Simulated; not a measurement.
# S2Sb2Hf2, r2SCAN with spin-orbit coupling: a self-consistent calculation at fixed positions

Program: an electronic-structure code (development build), plane waves with its own PAW datasets. The cell is a known structure type with other elements put in, at an estimated volume. It was generated, and needn't be a real material.

## Input

Lengths are in Å, energies in eV and positions fractional. Keys for the starting density, mixing and convergence are left out.

```yaml
crystal:
  lattice:
    - [3.761427, 0.0, 0.0]
    - [0.0, 3.761427, 0.0]
    - [0.0, 0.0, 8.358728]
  atoms:
    - { symbol: S, position: [0.0, 0.5, 0.618] }
    - { symbol: S, position: [0.5, 0.0, 0.382] }
    - { symbol: Sb, position: [0.0, 0.0, 0.0] }
    - { symbol: Sb, position: [0.5, 0.5, 0.0] }
    - { symbol: Hf, position: [0.0, 0.5, 0.267] }
    - { symbol: Hf, position: [0.5, 0.0, 0.733] }
kpoints:
  mp_grid: { grid: [5, 5, 2], shift: [0.5, 0.5, 0.5] }
magnetization:
  noncollinear: true
  spin_orbit: true
scf:
  occupations: { method: fermi_dirac }
hamiltonian:
  pseudopotentials: { kind: paw_fr }
  xc: r2scan
basis:
  ecutwfc: 500
```

## Result

- Free energy: -46205.5371 eV per cell, -7700.9229 eV per atom (its zero depends on the PAW datasets)
- Energy extrapolated to zero smearing: -46205.4767 eV per cell
- Valence electrons: 94
- k-points at the start of the run: 6
- Spin: spinor wavefunctions, with every site's spin moment under 0.01 μB

Electrons near each atom are the smooth valence density's integral over a sphere (radii in Å: S 1.32, Sb 1.40, Hf 1.40). The spheres may overlap, only waves up to 11 Å⁻¹ are summed, and the values aren't ionic charges.

| Atom | Electrons |
|---|---|
| S 1 | 5.36 |
| S 2 | 5.36 |
| Sb 3 | 13.71 |
| Sb 4 | 13.71 |
| Hf 5 | 23.87 |
| Hf 6 | 23.87 |

Long-wave Fourier components of the smooth valence density, as its integral over the cell times exp(-iG·r), in electrons:

| h k l | d, Å | Re | Im |
|---|---|---|---|
| 0 0 1 | 8.359 | 14.4 | 0.00 |
| 0 0 2 | 4.179 | -17.4 | 0.00 |
| 0 1 1 | 3.430 | 0.00 | 33.0 |
| 0 1 -1 | 3.430 | 0.00 | -33.0 |
| 1 0 1 | 3.430 | 0.00 | -33.0 |
| 1 0 -1 | 3.430 | 0.00 | 33.0 |
| 0 1 2 | 2.796 | 0.00 | -2.17 |
| 0 1 -2 | 2.796 | 0.00 | 2.17 |
| 1 0 2 | 2.796 | 0.00 | 2.17 |
| 1 0 -2 | 2.796 | 0.00 | -2.17 |
| 0 0 3 | 2.786 | 29.5 | 0.00 |
| 1 1 0 | 2.660 | -19.9 | 0.00 |
| 1 -1 0 | 2.660 | -19.9 | 0.00 |
| 1 1 1 | 2.534 | 21.3 | 0.00 |

This state isn't known to be the ground state.
